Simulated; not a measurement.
# Sr2Au2Bi2In, PBE: a self-consistent calculation at fixed positions

Program: an electronic-structure code (development build), plane waves with its own PAW datasets. The cell is a crystal's, with a point defect. It was generated, and needn't be a real material.

## Input

Lengths are in Å, energies in eV and positions fractional. Keys for the starting density, mixing and convergence are left out.

```yaml
crystal:
  lattice:
    - [2.65172, 4.461835, 0.024543]
    - [-2.575392, 4.417767, 0.015977]
    - [0.0155, 0.042334, 9.460644]
  atoms:
    - { symbol: Sr, position: [0.345589, 0.358442, 0.244662] }
    - { symbol: Sr, position: [0.670078, 0.643041, 0.766649] }
    - { symbol: Au, position: [0.983887, 0.011276, 0.012319] }
    - { symbol: Au, position: [0.980804, 0.007627, 0.526888] }
    - { symbol: Bi, position: [0.331469, 0.329838, 0.761854] }
    - { symbol: Bi, position: [0.677516, 0.672444, 0.204643] }
    - { symbol: In, position: [0.949286, 0.560801, 0.447623] }
kpoints:
  mp_grid: { grid: [4, 4, 2], shift: [0.0, 0.0, 0.5] }
magnetization:
  spin_polarized: false
scf:
  occupations: { method: fermi_dirac, width: 0.0984 }
  lower_state_search: "off"
hamiltonian:
  pseudopotentials: { kind: paw }
  xc: pbe
basis:
  ecutwfc: 420
```

## Result

- Free energy: -63776.3898 eV per cell, -9110.9128 eV per atom (its zero depends on the PAW datasets)
- Energy extrapolated to zero smearing: -63776.3329 eV per cell
- Valence electrons: 101
- k-points at the start of the run: 16
- Spin: not polarised

Electrons near each atom are the smooth valence density's integral over a sphere (radii in Å: Sr 1.40, Au 1.40, Bi 1.40, In 1.40). The spheres may overlap, only waves up to 11 Å⁻¹ are summed, and the values aren't ionic charges.

| Atom | Electrons |
|---|---|
| Sr 1 | 8.21 |
| Sr 2 | 8.14 |
| Au 3 | 17.62 |
| Au 4 | 17.79 |
| Bi 5 | 12.93 |
| Bi 6 | 13.07 |
| In 7 | 11.76 |

Long-wave Fourier components of the smooth valence density, as its integral over the cell times exp(-iG·r), in electrons:

| h k l | d, Å | Re | Im |
|---|---|---|---|
| 0 0 1 | 9.460 | -5.06 | -1.79 |
| 0 0 2 | 4.730 | 3.49 | -4.79 |
| 1 0 0 | 4.538 | 22.6 | 7.12 |
| 0 1 0 | 4.471 | 2.49 | 1.99 |
| 1 1 0 | 4.439 | 3.84 | 2.86 |
| 1 0 1 | 4.103 | -2.09 | -2.44 |
| 1 0 -1 | 4.080 | -18.5 | 1.07 |
| 0 1 1 | 4.045 | 15.5 | 2.46 |
| 0 1 -1 | 4.039 | -3.28 | -5.29 |
| 1 1 1 | 4.033 | 1.42 | 0.84 |
| 1 1 -1 | 4.005 | 11.7 | -7.30 |
| 1 0 2 | 3.287 | 46.3 | 5.23 |
| 1 0 -2 | 3.263 | 39.5 | 5.56 |
| 0 1 2 | 3.252 | 33.9 | -7.53 |

This state isn't known to be the ground state.
